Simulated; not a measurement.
# O3TiLa, HSE06: a self-consistent calculation at fixed positions

Program: an electronic-structure code (development build), plane waves with its own PAW datasets. The cell matches entry 4124868 of the Crystallography Open Database, at 1.019 times its volume per atom.

## Input

Lengths are in Å, energies in eV and positions fractional. Keys for the starting density, mixing and convergence are left out.

```yaml
crystal:
  lattice:
    - [3.945128, 0.0, 0.0]
    - [0.0, 3.945128, 0.0]
    - [0.0, 0.0, 3.945128]
  atoms:
    - { symbol: O, position: [0.5, 0.5, 0.0], spin: 0.0 }
    - { symbol: O, position: [0.0, 0.5, 0.5], spin: 0.0 }
    - { symbol: O, position: [0.5, 0.0, 0.5], spin: 0.0 }
    - { symbol: Ti, position: [0.5, 0.5, 0.5], spin: 1.0 }
    - { symbol: La, position: [0.0, 0.0, 0.0], spin: 0.0 }
kpoints:
  mp_grid: { grid: [3, 3, 3], shift: [0, 0, 0] }
magnetization:
  spin_polarized: true
scf:
  occupations: { method: fermi_dirac }
hamiltonian:
  pseudopotentials: { kind: paw }
  xc: hse06
basis:
  ecutwfc: 420
```

## Result

The hybrid ran on the mesh above. Its free energy and density were then corrected to a 5×5×5 mesh, by adding the change that a PBE run showed between the two meshes.

- Free energy: -10463.8478 eV per cell, -2092.7696 eV per atom (its zero depends on the PAW datasets)
- Valence electrons: 41
- Spin: collinear
- Total spin moment of the cell: about 0.2 μB

Electrons near each atom are the smooth valence density's integral over a sphere (radii in Å: O 0.95, Ti 1.40, La 1.40). The spheres may overlap, only waves up to 11 Å⁻¹ are summed, and the values aren't ionic charges. The spin moments are the program's own, from other spheres that don't overlap.

| Atom | Electrons | Spin moment, μB |
|---|---|---|
| O 1 | 5.78 | 0.00 |
| O 2 | 5.78 | 0.00 |
| O 3 | 5.78 | 0.01 |
| Ti 4 | 12.04 | 0.11 |
| La 5 | 8.05 | 0.01 |

Long-wave Fourier components of the smooth valence density, as its integral over the cell times exp(-iG·r), in electrons:

| h k l | d, Å | Re | Im |
|---|---|---|---|
| 0 0 1 | 3.945 | -8.06 | 0.00 |
| 0 1 0 | 3.945 | -8.04 | 0.00 |
| 1 0 0 | 3.945 | -8.06 | 0.00 |
| 0 1 1 | 2.790 | 5.96 | 0.00 |
| 0 1 -1 | 2.790 | 5.96 | 0.00 |
| 1 0 1 | 2.790 | 5.98 | 0.00 |
| 1 0 -1 | 2.790 | 5.94 | 0.00 |
| 1 1 0 | 2.790 | 5.96 | 0.00 |
| 1 -1 0 | 2.790 | 5.96 | 0.00 |
| 1 1 1 | 2.278 | 7.38 | 0.00 |
| 1 1 -1 | 2.278 | 7.40 | 0.00 |
| 1 -1 1 | 2.278 | 7.38 | 0.00 |
| 1 -1 -1 | 2.278 | 7.40 | 0.00 |
| 0 0 2 | 1.973 | 15.0 | 0.00 |

This state isn't known to be the ground state. A hybrid can settle in a wrong state on a partly filled d or f shell, so these values are doubtful.
